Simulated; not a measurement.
# Se4Cu2O10, r2SCAN: a self-consistent calculation at fixed positions

Program: an electronic-structure code (development build), plane waves with its own PAW datasets. The cell is strained, with displaced atoms. It was generated, and needn't be a real material.

## Input

Lengths are in Å, energies in eV and positions fractional. Keys for the starting density, mixing and convergence are left out.

```yaml
crystal:
  lattice:
    - [-0.002126, 4.780088, 0.001001]
    - [6.082633, -2.392748, -0.003406]
    - [2.937167, -0.002828, -7.280975]
  atoms:
    - { symbol: Se, position: [0.192194, 0.259421, 0.164349] }
    - { symbol: Se, position: [0.972341, 0.71277, 0.329486] }
    - { symbol: Se, position: [0.770976, 0.737976, 0.836317] }
    - { symbol: Se, position: [0.065088, 0.274212, 0.695703] }
    - { symbol: Cu, position: [0.497797, 0.017658, 0.490562] }
    - { symbol: Cu, position: [0.537884, 0.003842, 0.027698] }
    - { symbol: O, position: [0.876094, 0.017299, 0.246227] }
    - { symbol: O, position: [0.087634, 0.992669, 0.746631] }
    - { symbol: O, position: [0.375293, 0.239775, 0.361335] }
    - { symbol: O, position: [0.187585, 0.757944, 0.15512] }
    - { symbol: O, position: [0.551565, 0.747393, 0.650462] }
    - { symbol: O, position: [0.86718, 0.247742, 0.863359] }
    - { symbol: O, position: [0.421335, 0.257799, 0.025822] }
    - { symbol: O, position: [0.179802, 0.751941, 0.499732] }
    - { symbol: O, position: [0.576169, 0.738883, 0.982999] }
    - { symbol: O, position: [0.823814, 0.19832, 0.538277] }
kpoints:
  mp_grid: { grid: [4, 3, 3], shift: [0.0, 0.5, 0.0] }
magnetization:
  spin_polarized: false
scf:
  occupations: { method: fermi_dirac }
  lower_state_search: "off"
hamiltonian:
  pseudopotentials: { kind: paw }
  xc: r2scan
basis:
  ecutwfc: 500
```

## Result

- Free energy: -40841.8588 eV per cell, -2552.6162 eV per atom (its zero depends on the PAW datasets)
- Energy extrapolated to zero smearing: -40841.7995 eV per cell
- Valence electrons: 162
- k-points at the start of the run: 19
- Spin: not polarised

Electrons near each atom are the smooth valence density's integral over a sphere (radii in Å: Se 1.40, Cu 1.40, O 0.95). The spheres may overlap, only waves up to 11 Å⁻¹ are summed, and the values aren't ionic charges.

| Atom | Electrons |
|---|---|
| Se 1 | 17.44 |
| Se 2 | 16.54 |
| Se 3 | 17.54 |
| Se 4 | 17.00 |
| Cu 5 | 20.24 |
| Cu 6 | 19.51 |
| O 7 | 5.82 |
| O 8 | 5.90 |
| O 9 | 5.80 |
| O 10 | 5.93 |
| O 11 | 5.71 |
| O 12 | 6.01 |
| O 13 | 5.99 |
| O 14 | 5.80 |
| O 15 | 6.12 |
| O 16 | 5.84 |

Long-wave Fourier components of the smooth valence density, as its integral over the cell times exp(-iG·r), in electrons:

| h k l | d, Å | Re | Im |
|---|---|---|---|
| 0 0 1 | 7.280 | 2.82 | -2.34 |
| 0 1 0 | 5.639 | 39.9 | -2.66 |
| 0 1 1 | 5.584 | -1.62 | -4.32 |
| 1 -1 0 | 4.402 | -4.42 | 8.53 |
| 1 0 0 | 4.400 | -1.67 | -0.63 |
| 1 -1 -1 | 4.038 | 38.2 | 0.39 |
| 1 0 1 | 4.035 | -30.3 | 8.98 |
| 0 1 -1 | 3.819 | -0.81 | 2.44 |
| 0 1 2 | 3.768 | 1.13 | -5.65 |
| 0 0 2 | 3.640 | 7.72 | -3.69 |
| 1 -1 1 | 3.544 | -4.54 | 15.0 |
| 1 0 -1 | 3.544 | 8.24 | 3.55 |
| 1 -2 -1 | 3.073 | -26.2 | -3.02 |
| 1 1 1 | 3.070 | 19.3 | 0.98 |

This state isn't known to be the ground state.
